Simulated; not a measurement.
# Sc2AlInO2C2, PBE: a self-consistent calculation at fixed positions

Program: an electronic-structure code (development build), plane waves with its own PAW datasets. The cell is a crystal's, with a point defect. It was generated, and needn't be a real material.

## Input

Lengths are in Å, energies in eV and positions fractional. Keys for the starting density, mixing and convergence are left out.

```yaml
crystal:
  lattice:
    - [1.755736, 3.055121, -0.010925]
    - [-1.688458, 3.016278, 0.037227]
    - [-0.170707, -1.977036, 10.59133]
  atoms:
    - { symbol: Sc, position: [0.018741, 0.961747, 0.990103] }
    - { symbol: Sc, position: [0.504488, 0.479756, 0.48951] }
    - { symbol: Al, position: [0.757805, 0.722243, 0.219536] }
    - { symbol: In, position: [0.238636, 0.330985, 0.781142] }
    - { symbol: O, position: [0.209995, 0.188401, 0.59571] }
    - { symbol: O, position: [0.783978, 0.801576, 0.406969] }
    - { symbol: C, position: [0.660594, 0.574642, 0.846829] }
    - { symbol: C, position: [0.331567, 0.408197, 0.138846] }
kpoints:
  mp_grid: { grid: [6, 6, 2], shift: [0.5, 0.0, 0.5] }
magnetization:
  spin_polarized: false
scf:
  occupations: { method: fermi_dirac }
  lower_state_search: "off"
hamiltonian:
  pseudopotentials: { kind: paw }
  xc: pbe
basis:
  ecutwfc: 420
```

## Result

- Free energy: -12047.5408 eV per cell, -1505.9426 eV per atom (its zero depends on the PAW datasets)
- Energy extrapolated to zero smearing: -12047.5338 eV per cell
- Valence electrons: 58
- k-points at the start of the run: 36
- Spin: not polarised

Electrons near each atom are the smooth valence density's integral over a sphere (radii in Å: Sc 1.40, Al 1.40, In 1.40, O 0.95, C 1.06). The spheres may overlap, only waves up to 11 Å⁻¹ are summed, and the values aren't ionic charges.

| Atom | Electrons |
|---|---|
| Sc 1 | 9.57 |
| Sc 2 | 9.56 |
| Al 3 | 2.37 |
| In 4 | 12.19 |
| O 5 | 5.70 |
| O 6 | 5.71 |
| C 7 | 3.90 |
| C 8 | 3.68 |

Long-wave Fourier components of the smooth valence density, as its integral over the cell times exp(-iG·r), in electrons:

| h k l | d, Å | Re | Im |
|---|---|---|---|
| 0 0 1 | 10.597 | -2.06 | 9.76 |
| 0 0 2 | 5.298 | 8.45 | 5.34 |
| 0 0 3 | 3.532 | -8.55 | -7.21 |
| 1 1 -1 | 3.019 | 1.32 | 7.11 |
| 1 0 0 | 3.005 | 0.11 | -7.64 |
| 1 1 0 | 2.986 | -2.30 | 4.10 |
| 1 0 -1 | 2.982 | -0.06 | -3.76 |
| 0 1 0 | 2.961 | -4.90 | -5.48 |
| 0 1 -1 | 2.901 | -3.12 | 3.48 |
| 1 1 -2 | 2.827 | 16.6 | -0.48 |
| 1 0 1 | 2.808 | 17.7 | -1.20 |
| 0 1 1 | 2.805 | 15.0 | -1.91 |
| 1 0 -2 | 2.752 | 9.47 | 5.60 |
| 1 1 1 | 2.749 | 7.88 | -4.45 |

This state isn't known to be the ground state.
